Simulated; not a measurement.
# SnAuMg, r2SCAN: a self-consistent calculation at fixed positions

Program: an electronic-structure code (development build), plane waves with its own PAW datasets. The cell is strained, with displaced atoms. It was generated, and needn't be a real material.

## Input

Lengths are in Å, energies in eV and positions fractional. Keys for the starting density, mixing and convergence are left out.

```yaml
crystal:
  lattice:
    - [0.018089, 3.18977, 3.158071]
    - [3.178525, 0.027749, 3.148412]
    - [3.206544, 3.20813, -0.00027]
  atoms:
    - { symbol: Sn, position: [0.016778, 0.971437, 0.981354] }
    - { symbol: Au, position: [0.245993, 0.233748, 0.256378] }
    - { symbol: Mg, position: [0.510502, 0.525414, 0.471882] }
kpoints:
  mp_grid: { grid: [5, 5, 5], shift: [0.0, 0.0, 0.0] }
magnetization:
  spin_polarized: false
scf:
  occupations: { method: gaussian, width: 0.1396 }
  lower_state_search: "off"
hamiltonian:
  pseudopotentials: { kind: paw }
  xc: r2scan
basis:
  ecutwfc: 500
```

## Result

- Free energy: -21129.8564 eV per cell, -7043.2855 eV per atom (its zero depends on the PAW datasets)
- Energy extrapolated to zero smearing: -21129.8529 eV per cell
- Valence electrons: 43
- k-points at the start of the run: 63
- Spin: not polarised

Electrons near each atom are the smooth valence density's integral over a sphere (radii in Å: Sn 1.40, Au 1.40, Mg 1.40). The spheres may overlap, only waves up to 11 Å⁻¹ are summed, and the values aren't ionic charges.

| Atom | Electrons |
|---|---|
| Sn 1 | 12.36 |
| Au 2 | 18.12 |
| Mg 3 | 9.03 |

Long-wave Fourier components of the smooth valence density, as its integral over the cell times exp(-iG·r), in electrons:

| h k l | d, Å | Re | Im |
|---|---|---|---|
| 0 0 1 | 3.683 | 1.33 | -13.9 |
| 1 1 1 | 3.682 | 0.47 | 15.8 |
| 1 0 0 | 3.655 | 2.12 | -14.1 |
| 0 1 0 | 3.640 | 3.14 | -10.6 |
| 1 0 1 | 3.185 | 3.44 | 1.09 |
| 0 1 1 | 3.183 | 3.13 | 1.85 |
| 1 1 0 | 3.153 | 3.37 | -2.57 |
| 1 1 2 | 2.268 | 20.4 | 3.03 |
| 2 1 1 | 2.244 | 20.4 | 0.74 |
| 1 0 -1 | 2.244 | 20.2 | -2.26 |
| 0 1 -1 | 2.237 | 20.0 | -0.47 |
| 1 2 1 | 2.237 | 19.7 | 2.46 |
| 1 -1 0 | 2.235 | 20.1 | -1.74 |
| 2 1 2 | 1.927 | -0.30 | -5.80 |

This state isn't known to be the ground state.
